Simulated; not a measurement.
# S8Y4K2Cu2, PBE: a self-consistent calculation at fixed positions

Program: an electronic-structure code (development build), plane waves with its own PAW datasets. The cell is disordered. It was generated, and needn't be a real material.

## Input

Lengths are in Å, energies in eV and positions fractional. Keys for the starting density, mixing and convergence are left out.

```yaml
crystal:
  lattice:
    - [8.314602, 0.068427, 0.859367]
    - [0.883233, 8.005069, 0.51026]
    - [-0.693354, -0.730615, 6.060138]
  atoms:
    - { symbol: S, position: [0.837151, 0.339999, 0.941292] }
    - { symbol: S, position: [0.270576, 0.192506, 0.32749] }
    - { symbol: S, position: [0.107719, 0.54952, 0.320147] }
    - { symbol: S, position: [0.196496, 0.995665, 0.591587] }
    - { symbol: "Y", position: [0.682869, 0.059935, 0.101125] }
    - { symbol: "Y", position: [0.871958, 0.338187, 0.46127] }
    - { symbol: "Y", position: [0.547126, 0.871766, 0.549663] }
    - { symbol: "Y", position: [0.379029, 0.262081, 0.781118] }
    - { symbol: S, position: [0.246768, 0.695239, 0.603204] }
    - { symbol: S, position: [0.851448, 0.753646, 0.812045] }
    - { symbol: K, position: [0.318301, 0.868377, 0.040591] }
    - { symbol: K, position: [0.472799, 0.477888, 0.285929] }
    - { symbol: S, position: [0.843332, 0.025584, 0.669951] }
    - { symbol: S, position: [0.010541, 0.9997, 0.287614] }
    - { symbol: Cu, position: [0.105808, 0.553527, 0.901013], spin: 1.0 }
    - { symbol: Cu, position: [0.600075, 0.549804, 0.812039], spin: 1.0 }
kpoints:
  mp_grid: { grid: [2, 3, 3], shift: [0.5, 0.0, 0.0] }
magnetization:
  spin_polarized: true
scf:
  occupations: { method: fermi_dirac }
hamiltonian:
  pseudopotentials: { kind: paw }
  xc: pbe
basis:
  ecutwfc: 420
```

## Result

- Free energy: -38939.2904 eV per cell, -2433.7056 eV per atom (its zero depends on the PAW datasets)
- Energy extrapolated to zero smearing: -38939.0891 eV per cell
- Valence electrons: 148
- k-points at the start of the run: 9
- Spin: collinear
- Total spin moment of the cell: about 1.0 μB

Electrons near each atom are the smooth valence density's integral over a sphere (radii in Å: S 1.32, Y 1.40, K 1.40, Cu 1.40). The spheres may overlap, only waves up to 11 Å⁻¹ are summed, and the values aren't ionic charges. The spin moments are the program's own, from other spheres that don't overlap.

| Atom | Electrons | Spin moment, μB |
|---|---|---|
| S 1 | 5.15 | 0.00 |
| S 2 | 5.16 | 0.00 |
| S 3 | 5.16 | -0.01 |
| S 4 | 5.26 | 0.00 |
| Y 5 | 8.76 | 0.14 |
| Y 6 | 8.67 | 0.09 |
| Y 7 | 8.79 | 0.09 |
| Y 8 | 8.72 | 0.01 |
| S 9 | 5.19 | 0.00 |
| S 10 | 5.12 | 0.00 |
| K 11 | 7.90 | 0.01 |
| K 12 | 7.93 | 0.01 |
| S 13 | 5.18 | -0.01 |
| S 14 | 5.21 | 0.01 |
| Cu 15 | 18.16 | 0.00 |
| Cu 16 | 18.20 | 0.00 |

Long-wave Fourier components of the smooth valence density, as the integral over the cell of the density times exp(-iG·r), in electrons:

| h k l | d, Å | Re | Im |
|---|---|---|---|
| 1 0 0 | 8.295 | -5.38 | -3.45 |
| 0 1 0 | 7.990 | -18.9 | 3.93 |
| 1 1 0 | 6.145 | 4.92 | 0.92 |
| 0 0 1 | 6.129 | 9.16 | 24.1 |
| 1 -1 0 | 5.431 | -8.72 | 5.26 |
| 0 1 -1 | 5.029 | -2.89 | 23.9 |
| 1 0 -1 | 4.938 | 6.63 | 5.92 |
| 1 0 1 | 4.921 | -4.28 | -5.82 |
| 0 1 1 | 4.713 | -27.3 | -12.9 |
| 1 1 -1 | 4.462 | -5.16 | 19.0 |
| 1 1 1 | 4.226 | 0.16 | 9.17 |
| 1 -1 1 | 4.155 | -2.78 | 3.01 |
| 2 0 0 | 4.148 | 1.71 | -14.6 |
| 0 2 0 | 3.995 | 29.4 | -7.04 |

This state isn't known to be the ground state.
